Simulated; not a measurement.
# P, a composed functional: a self-consistent calculation at fixed positions

Program: an electronic-structure code (development build), plane waves with its own PAW datasets. The system is an isolated atom, molecule or cluster in a periodic box.

## Input

Lengths are in Å, energies in eV and positions fractional. Keys for the starting density, mixing and convergence are left out.

```yaml
crystal:
  lattice:
    - [9.896862, 0.0, 0.0]
    - [0.0, 11.0932, 0.0]
    - [0.0, 0.0, 11.453332]
  atoms:
    - { symbol: P, position: [0.667846, 0.62145, 0.127811] }
kpoints:
  mp_grid: { grid: [1, 1, 1], shift: [0.0, 0.0, 0.0] }
magnetization:
  spin_polarized: false
scf:
  occupations: { method: fermi_dirac, width: 0.0336 }
  lower_state_search: "off"
hamiltonian:
  pseudopotentials: { kind: paw }
  xc:
    exchange: { pbe: { weight: 1.0, kappa: 1.298, mu: 0.1484 } }
    correlation: { pbe: { weight: 1.0, beta: 0.083 } }
basis:
  ecutwfc: 420
```

## Result

- Free energy: -736.9105 eV per cell, -736.9105 eV per atom (its zero depends on the PAW datasets)
- Energy extrapolated to zero smearing: -736.8406 eV per cell
- Valence electrons: 5
- k-points at the start of the run: 1
- Spin: not polarised

Electrons near each atom are the smooth valence density's integral over a sphere (radii in Å: P 1.39). The spheres may overlap, only waves up to 11 Å⁻¹ are summed, and the values aren't ionic charges.

| Atom | Electrons |
|---|---|
| P 1 | 3.69 |

Long-wave Fourier components of the smooth valence density, as its integral over the cell times exp(-iG·r), in electrons:

| h k l | d, Å | Re | Im |
|---|---|---|---|
| 0 0 1 | 11.453 | 3.20 | -3.32 |
| 0 1 0 | 11.093 | -3.32 | 3.17 |
| 1 0 0 | 9.897 | -2.22 | 3.91 |
| 0 1 1 | 7.968 | -0.02 | 4.24 |
| 0 1 -1 | 7.968 | -4.24 | -0.17 |
| 1 0 1 | 7.488 | 1.17 | 3.98 |
| 1 0 -1 | 7.488 | -4.02 | 1.03 |
| 1 1 0 | 7.385 | -1.01 | -4.01 |
| 1 -1 0 | 7.385 | 3.96 | -1.19 |
| 1 1 1 | 6.207 | -3.32 | -1.90 |
| 1 1 -1 | 6.207 | 2.02 | -3.24 |
| 1 -1 1 | 6.207 | 1.75 | -3.40 |
| 1 -1 -1 | 6.207 | 3.33 | 1.87 |
| 0 0 2 | 5.727 | -0.13 | -3.64 |

This state isn't known to be the ground state.
